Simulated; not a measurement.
# CH2, PBE: a self-consistent calculation at fixed positions

Program: an electronic-structure code (development build), plane waves with its own PAW datasets. The system is an isolated atom, molecule or cluster in a periodic box.

## Input

Lengths are in Å, energies in eV and positions fractional. Keys for the starting density, mixing and convergence are left out.

```yaml
crystal:
  lattice:
    - [11.247746, 0.0, 0.0]
    - [0.0, 10.408678, 0.0]
    - [0.0, 0.0, 10.32526]
  atoms:
    - { symbol: C, position: [0.484166309, 0.478057094, 0.549888006], spin: 2.0 }
    - { symbol: H, position: [0.557779537, 0.540668426, 0.529790168] }
    - { symbol: H, position: [0.442220463, 0.459331574, 0.450111994] }
kpoints:
  mp_grid: { grid: [1, 1, 1], shift: [0.0, 0.0, 0.0] }
magnetization:
  spin_polarized: true
scf:
  occupations: { method: fermi_dirac, width: 0.0642 }
hamiltonian:
  pseudopotentials: { kind: paw }
  xc: pbe
basis:
  ecutwfc: 420
```

## Result

- Free energy: -278.3154 eV per cell, -92.7718 eV per atom (its zero depends on the PAW datasets)
- Energy extrapolated to zero smearing: -278.3154 eV per cell
- Valence electrons: 6
- k-points at the start of the run: 1
- Spin: collinear, with every site's spin moment under 0.01 μB

Electrons near each atom are the smooth valence density's integral over a sphere (radii in Å: C 1.06, H 0.66). The spheres may overlap, only waves up to 11 Å⁻¹ are summed, and the values aren't ionic charges.

| Atom | Electrons |
|---|---|
| C 1 | 3.69 |
| H 2 | 0.90 |
| H 3 | 0.80 |

Long-wave Fourier components of the smooth valence density, as its integral over the cell times exp(-iG·r), in electrons:

| h k l | d, Å | Re | Im |
|---|---|---|---|
| 1 0 0 | 11.248 | -5.62 | -0.42 |
| 0 1 0 | 10.409 | -5.63 | -0.58 |
| 0 0 1 | 10.325 | -5.42 | 1.17 |
| 1 1 0 | 7.639 | 5.05 | 0.94 |
| 1 -1 0 | 7.639 | 5.51 | -0.15 |
| 1 0 1 | 7.606 | 5.07 | -0.74 |
| 1 0 -1 | 7.606 | 5.09 | 1.48 |
| 0 1 1 | 7.330 | 5.18 | -0.59 |
| 0 1 -1 | 7.330 | 5.00 | 1.60 |
| 1 1 1 | 6.141 | -4.64 | 0.21 |
| 1 1 -1 | 6.141 | -4.49 | -1.84 |
| 1 -1 1 | 6.141 | -4.89 | 1.19 |
| 1 -1 -1 | 6.141 | -5.09 | -0.92 |
| 2 0 0 | 5.624 | 4.64 | 0.72 |

This state isn't known to be the ground state.
